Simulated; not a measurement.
# ScMn4Al8, r2SCAN: a self-consistent calculation at fixed positions

Program: an electronic-structure code (development build), plane waves with its own PAW datasets. The cell is a slab in vacuum. It was generated, and needn't be a real material.

## Input

Lengths are in Å, energies in eV and positions fractional. Keys for the starting density, mixing and convergence are left out.

```yaml
crystal:
  lattice:
    - [6.554698, 0.0, 0.0]
    - [-0.967161, -6.559526, 0.0]
    - [0.0, 0.0, 14.078862]
  atoms:
    - { symbol: Sc, position: [0.98161, 0.030278, 0.040695] }
    - { symbol: Mn, position: [0.359709, 0.145835, 0.205293] }
    - { symbol: Mn, position: [0.852994, 0.645498, 0.191338] }
    - { symbol: Mn, position: [0.475548, 0.031441, 0.037519] }
    - { symbol: Mn, position: [0.968851, 0.52342, 0.033905] }
    - { symbol: Al, position: [0.572531, 0.92126, 0.189794] }
    - { symbol: Al, position: [0.6706, 0.326748, 0.120232] }
    - { symbol: Al, position: [0.04836, 0.393737, 0.194101] }
    - { symbol: Al, position: [0.961466, 0.985314, 0.270747] }
    - { symbol: Al, position: [0.308476, 0.368096, 0.042482] }
    - { symbol: Al, position: [0.206403, 0.78467, 0.144746] }
    - { symbol: Al, position: [0.636889, 0.699493, 0.034986] }
    - { symbol: Al, position: [0.453155, 0.539526, 0.246891] }
kpoints:
  mp_grid: { grid: [3, 3, 1], shift: [0.0, 0.0, 0.0] }
magnetization:
  spin_polarized: false
scf:
  occupations: { method: fermi_dirac, width: 0.1001 }
  lower_state_search: "off"
hamiltonian:
  pseudopotentials: { kind: paw }
  xc: r2scan
basis:
  ecutwfc: 500
```

## Result

- Free energy: -22068.2611 eV per cell, -1697.5585 eV per atom (its zero depends on the PAW datasets)
- Energy extrapolated to zero smearing: -22067.9573 eV per cell
- Valence electrons: 95
- k-points at the start of the run: 5
- Spin: not polarised

Electrons near each atom are the smooth valence density's integral over a sphere (radii in Å: Sc 1.40, Mn 1.40, Al 1.40). The spheres may overlap, only waves up to 11 Å⁻¹ are summed, and the values aren't ionic charges.

| Atom | Electrons |
|---|---|
| Sc 1 | 9.33 |
| Mn 2 | 14.60 |
| Mn 3 | 14.77 |
| Mn 4 | 14.47 |
| Mn 5 | 14.44 |
| Al 6 | 2.53 |
| Al 7 | 2.41 |
| Al 8 | 2.33 |
| Al 9 | 1.88 |
| Al 10 | 2.09 |
| Al 11 | 2.30 |
| Al 12 | 2.08 |
| Al 13 | 1.96 |

Long-wave Fourier components of the smooth valence density, as its integral over the cell times exp(-iG·r), in electrons:

| h k l | d, Å | Re | Im |
|---|---|---|---|
| 0 0 1 | 14.079 | 59.2 | -53.4 |
| 0 0 2 | 7.039 | 7.18 | -42.9 |
| 0 1 0 | 6.559 | 6.68 | -1.40 |
| 1 0 0 | 6.485 | 6.30 | 1.66 |
| 0 1 1 | 5.946 | 5.13 | -3.41 |
| 0 1 -1 | 5.946 | 5.53 | 1.05 |
| 1 0 1 | 5.890 | 6.72 | 1.54 |
| 1 0 -1 | 5.890 | 6.57 | 3.25 |
| 1 -1 0 | 4.990 | -8.15 | -28.6 |
| 0 1 2 | 4.799 | 4.75 | -3.46 |
| 0 1 -2 | 4.799 | 4.25 | 0.80 |
| 1 0 2 | 4.769 | 8.90 | -0.59 |
| 1 0 -2 | 4.769 | 4.98 | 5.36 |
| 1 -1 1 | 4.703 | -35.8 | -15.8 |

This state isn't known to be the ground state.
